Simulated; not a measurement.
# Cr2S3, PBEsol: a self-consistent calculation at fixed positions

Program: an electronic-structure code (development build), plane waves with its own PAW datasets. The cell is a known structure type with other elements put in, at an estimated volume. It was generated, and needn't be a real material.

## Input

Lengths are in Å, energies in eV and positions fractional. Keys for the starting density, mixing and convergence are left out.

```yaml
crystal:
  lattice:
    - [3.495347, 0.0, 0.0]
    - [-1.747674, 1.00902, 8.213383]
    - [1.747674, -3.027061, 0.0]
  atoms:
    - { symbol: Cr, position: [0.6, 0.8, 0.6] }
    - { symbol: Cr, position: [0.4, 0.2, 0.4] }
    - { symbol: S, position: [0.789, 0.367, 0.789] }
    - { symbol: S, position: [0.211, 0.633, 0.211] }
    - { symbol: S, position: [0.0, 0.0, 0.0] }
kpoints:
  mp_grid: { grid: [6, 3, 6], shift: [0.5, 0.5, 0.5] }
magnetization:
  spin_polarized: false
scf:
  occupations: { method: fermi_dirac }
  lower_state_search: "off"
hamiltonian:
  pseudopotentials: { kind: paw }
  xc: pbesol
basis:
  ecutwfc: 420
```

## Result

- Free energy: -9353.3189 eV per cell, -1870.6638 eV per atom (its zero depends on the PAW datasets)
- Energy extrapolated to zero smearing: -9353.1542 eV per cell
- Valence electrons: 46
- k-points at the start of the run: 33
- Spin: not polarised

Electrons near each atom are the smooth valence density's integral over a sphere (radii in Å: Cr 1.40, S 1.32). The spheres may overlap, only waves up to 11 Å⁻¹ are summed, and the values aren't ionic charges.

| Atom | Electrons |
|---|---|
| Cr 1 | 13.16 |
| Cr 2 | 13.16 |
| S 3 | 5.22 |
| S 4 | 5.22 |
| S 5 | 5.32 |

Long-wave Fourier components of the smooth valence density, as the integral over the cell of the density times exp(-iG·r), in electrons:

| h k l | d, Å | Re | Im |
|---|---|---|---|
| 0 1 0 | 8.213 | 6.21 | 0.00 |
| 0 2 0 | 4.107 | -14.8 | 0.00 |
| 1 0 0 | 3.005 | -11.3 | 0.00 |
| 1 -1 1 | 3.005 | -11.3 | 0.00 |
| 0 0 1 | 3.005 | -11.3 | 0.00 |
| 1 0 1 | 2.940 | 3.81 | 0.00 |
| 1 -1 0 | 2.940 | 3.81 | 0.00 |
| 0 1 -1 | 2.940 | 3.81 | 0.00 |
| 0 3 0 | 2.738 | -8.27 | 0.00 |
| 1 1 0 | 2.717 | -9.50 | 0.00 |
| 0 1 1 | 2.717 | -9.50 | 0.00 |
| 1 -2 1 | 2.717 | -9.49 | 0.00 |
| 1 -2 0 | 2.579 | 22.0 | 0.00 |
| 0 2 -1 | 2.579 | 22.0 | 0.00 |

This state isn't known to be the ground state. Spin polarisation was switched off, and a magnetic state may lie much lower.
